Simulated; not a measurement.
# Si2Ni2Y, PBE: a self-consistent calculation at fixed positions

Program: an electronic-structure code (development build), plane waves with its own PAW datasets. The cell is strained, with displaced atoms. It was generated, and needn't be a real material.

## Input

Lengths are in Å, energies in eV and positions fractional. Keys for the starting density, mixing and convergence are left out.

```yaml
crystal:
  lattice:
    - [-0.111002, 4.000097, 0.048329]
    - [3.979818, -0.111002, 0.111376]
    - [1.800077, 1.886258, -4.540973]
  atoms:
    - { symbol: Si, position: [0.372722, 0.358676, 0.260184] }
    - { symbol: Si, position: [0.633327, 0.651517, 0.739672] }
    - { symbol: Ni, position: [0.73806, 0.238385, 0.509723] }
    - { symbol: Ni, position: [0.25234, 0.758556, 0.500281] }
    - { symbol: "Y", position: [0.999366, 0.006296, 0.00844] }
kpoints:
  mp_grid: { grid: [5, 5, 4], shift: [0.5, 0.0, 0.0] }
magnetization:
  spin_polarized: false
scf:
  occupations: { method: cold, width: 0.0228 }
  lower_state_search: "off"
hamiltonian:
  pseudopotentials: { kind: paw }
  xc: pbe
basis:
  ecutwfc: 420
```

## Result

- Free energy: -16803.7630 eV per cell, -3360.7526 eV per atom (its zero depends on the PAW datasets)
- Energy extrapolated to zero smearing: -16803.7629 eV per cell
- Valence electrons: 55
- k-points at the start of the run: 51
- Spin: not polarised

Electrons near each atom are the smooth valence density's integral over a sphere (radii in Å: Si 1.40, Ni 1.38, Y 1.40). The spheres may overlap, only waves up to 11 Å⁻¹ are summed, and the values aren't ionic charges.

| Atom | Electrons |
|---|---|
| Si 1 | 3.82 |
| Si 2 | 3.87 |
| Ni 3 | 18.09 |
| Ni 4 | 18.08 |
| Y 5 | 8.96 |

Long-wave Fourier components of the smooth valence density, as its integral over the cell times exp(-iG·r), in electrons:

| h k l | d, Å | Re | Im |
|---|---|---|---|
| 0 0 1 | 4.614 | -24.3 | 0.59 |
| 0 1 0 | 3.726 | 6.30 | -0.17 |
| 1 0 0 | 3.702 | 2.77 | 0.03 |
| 1 0 1 | 3.630 | 4.51 | -0.27 |
| 0 1 1 | 3.572 | 2.78 | -0.49 |
| 1 -1 0 | 2.899 | -19.8 | -0.31 |
| 1 1 1 | 2.739 | -19.7 | -0.72 |
| 0 1 -1 | 2.503 | 2.78 | -0.07 |
| 1 -1 1 | 2.480 | 28.4 | -0.31 |
| 1 0 -1 | 2.470 | 6.68 | 0.32 |
| 1 -1 -1 | 2.430 | 28.1 | 1.64 |
| 1 1 0 | 2.418 | 27.7 | 0.83 |
| 1 0 2 | 2.406 | 4.88 | -0.42 |
| 0 1 2 | 2.366 | 4.39 | -0.57 |

This state isn't known to be the ground state.
